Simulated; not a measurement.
# Rh5Ba2LaS6, r2SCAN: a self-consistent calculation at fixed positions

Program: an electronic-structure code (development build), plane waves with its own PAW datasets. The cell is a known structure type with other elements put in, at an estimated volume. It was generated, and needn't be a real material.

## Input

Lengths are in Å, energies in eV and positions fractional. Keys for the starting density, mixing and convergence are left out.

```yaml
crystal:
  lattice:
    - [0.0, 4.037777, 0.0]
    - [6.640039, -2.018889, 0.0]
    - [0.897716, 0.0, -10.668278]
  atoms:
    - { symbol: Rh, position: [0.01946, 0.03892, 0.7454] }
    - { symbol: Rh, position: [0.98054, 0.96108, 0.2546] }
    - { symbol: Rh, position: [0.0, 0.0, 0.0] }
    - { symbol: Ba, position: [0.25106, 0.50212, 0.29239] }
    - { symbol: Ba, position: [0.74894, 0.49788, 0.70761] }
    - { symbol: La, position: [0.5, 0.0, 0.5] }
    - { symbol: S, position: [0.157, 0.314, 0.8984] }
    - { symbol: S, position: [0.843, 0.686, 0.1016] }
    - { symbol: S, position: [0.1336, 0.2672, 0.5515] }
    - { symbol: S, position: [0.8664, 0.7328, 0.4485] }
    - { symbol: Rh, position: [0.3505, 0.701, 0.96514] }
    - { symbol: Rh, position: [0.6495, 0.299, 0.03486] }
    - { symbol: S, position: [0.4136, 0.8272, 0.7437] }
    - { symbol: S, position: [0.5864, 0.1728, 0.2563] }
kpoints:
  mp_grid: { grid: [5, 3, 2], shift: [0.5, 0.0, 0.5] }
magnetization:
  spin_polarized: false
scf:
  occupations: { method: fermi_dirac }
  lower_state_search: "off"
hamiltonian:
  pseudopotentials: { kind: paw }
  xc: r2scan
basis:
  ecutwfc: 500
```

## Result

- Free energy: -55719.3209 eV per cell, -3979.9515 eV per atom (its zero depends on the PAW datasets)
- Energy extrapolated to zero smearing: -55719.1658 eV per cell
- Valence electrons: 152
- k-points at the start of the run: 15
- Spin: not polarised

Electrons near each atom are the smooth valence density's integral over a sphere (radii in Å: Rh 1.40, Ba 1.40, La 1.40, S 1.32). The spheres may overlap, only waves up to 11 Å⁻¹ are summed, and the values aren't ionic charges.

| Atom | Electrons |
|---|---|
| Rh 1 | 16.21 |
| Rh 2 | 16.21 |
| Rh 3 | 16.35 |
| Ba 4 | 7.44 |
| Ba 5 | 7.44 |
| La 6 | 8.35 |
| S 7 | 5.54 |
| S 8 | 5.54 |
| S 9 | 5.52 |
| S 10 | 5.52 |
| Rh 11 | 16.09 |
| Rh 12 | 16.09 |
| S 13 | 5.49 |
| S 14 | 5.49 |

Long-wave Fourier components of the smooth valence density, as its integral over the cell times exp(-iG·r), in electrons:

| h k l | d, Å | Re | Im |
|---|---|---|---|
| 0 0 1 | 10.668 | 30.4 | 0.00 |
| 0 1 0 | 6.617 | 28.7 | 0.00 |
| 0 1 1 | 5.847 | -0.21 | 0.00 |
| 0 1 -1 | 5.423 | -2.03 | 0.00 |
| 0 0 2 | 5.334 | 8.77 | 0.00 |
| 0 1 2 | 4.334 | -17.7 | 0.00 |
| 0 1 -2 | 3.992 | -0.92 | 0.00 |
| 1 0 0 | 3.862 | 19.9 | 0.00 |
| 1 -1 0 | 3.862 | 19.9 | 0.00 |
| 1 0 1 | 3.660 | 8.45 | 0.00 |
| 1 -1 -1 | 3.660 | 8.45 | 0.00 |
| 1 0 -1 | 3.603 | -5.50 | 0.00 |
| 1 -1 1 | 3.603 | -5.51 | 0.00 |
| 0 0 3 | 3.556 | 29.3 | 0.00 |

This state isn't known to be the ground state.
